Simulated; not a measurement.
# PtF6Zn, PBE: a self-consistent calculation at fixed positions

Program: an electronic-structure code (development build), plane waves with its own PAW datasets. The cell matches entry 1536605 of the Crystallography Open Database, at 1.047 times its volume per atom.

## Input

Lengths are in Å, energies in eV and positions fractional. Keys for the starting density, mixing and convergence are left out.

```yaml
crystal:
  lattice:
    - [2.528453, 4.379402, 0.0]
    - [-2.528453, 4.379402, 0.0]
    - [0.0, -2.919602, 4.67781]
  atoms:
    - { symbol: Pt, position: [0.0, 0.0, 0.0] }
    - { symbol: F, position: [0.234, 0.644, 0.745] }
    - { symbol: F, position: [0.867, 0.234, 0.745] }
    - { symbol: F, position: [0.644, 0.867, 0.745] }
    - { symbol: F, position: [0.766, 0.356, 0.255] }
    - { symbol: F, position: [0.133, 0.766, 0.255] }
    - { symbol: F, position: [0.356, 0.133, 0.255] }
    - { symbol: Zn, position: [0.5, 0.5, 0.5] }
kpoints:
  mp_grid: { grid: [4, 4, 4], shift: [0.0, 0.0, 0.5] }
magnetization:
  spin_polarized: false
scf:
  occupations: { method: fermi_dirac }
  lower_state_search: "off"
hamiltonian:
  pseudopotentials: { kind: paw }
  xc: pbe
basis:
  ecutwfc: 420
```

## Result

- Free energy: -20689.0136 eV per cell, -2586.1267 eV per atom (its zero depends on the PAW datasets)
- Energy extrapolated to zero smearing: -20689.0136 eV per cell
- Valence electrons: 72
- k-points at the start of the run: 12
- Spin: not polarised

Electrons near each atom are the smooth valence density's integral over a sphere (radii in Å: Pt 1.40, F 0.96, Zn 1.40). The spheres may overlap, only waves up to 11 Å⁻¹ are summed, and the values aren't ionic charges.

| Atom | Electrons |
|---|---|
| Pt 1 | 17.73 |
| F 2 | 6.75 |
| F 3 | 6.75 |
| F 4 | 6.75 |
| F 5 | 6.75 |
| F 6 | 6.75 |
| F 7 | 6.75 |
| Zn 8 | 11.73 |

Long-wave Fourier components of the smooth valence density, as its integral over the cell times exp(-iG·r), in electrons:

| h k l | d, Å | Re | Im |
|---|---|---|---|
| 0 0 1 | 4.678 | 2.89 | 0.00 |
| 0 1 0 | 4.181 | 5.58 | 0.00 |
| 1 1 -1 | 4.181 | 5.58 | 0.00 |
| 1 0 0 | 4.181 | 5.58 | 0.00 |
| 0 1 -1 | 3.715 | 27.7 | 0.00 |
| 1 1 0 | 3.715 | 27.7 | 0.00 |
| 1 0 -1 | 3.715 | 27.7 | 0.00 |
| 0 1 1 | 2.738 | 12.1 | 0.00 |
| 1 1 -2 | 2.738 | 12.1 | 0.00 |
| 1 0 1 | 2.738 | 12.1 | 0.00 |
| 1 2 -1 | 2.529 | 3.35 | 0.00 |
| 1 -1 0 | 2.529 | 3.35 | 0.00 |
| 2 1 -1 | 2.529 | 3.35 | 0.00 |
| 0 1 -2 | 2.363 | -0.77 | 0.00 |

This state isn't known to be the ground state.
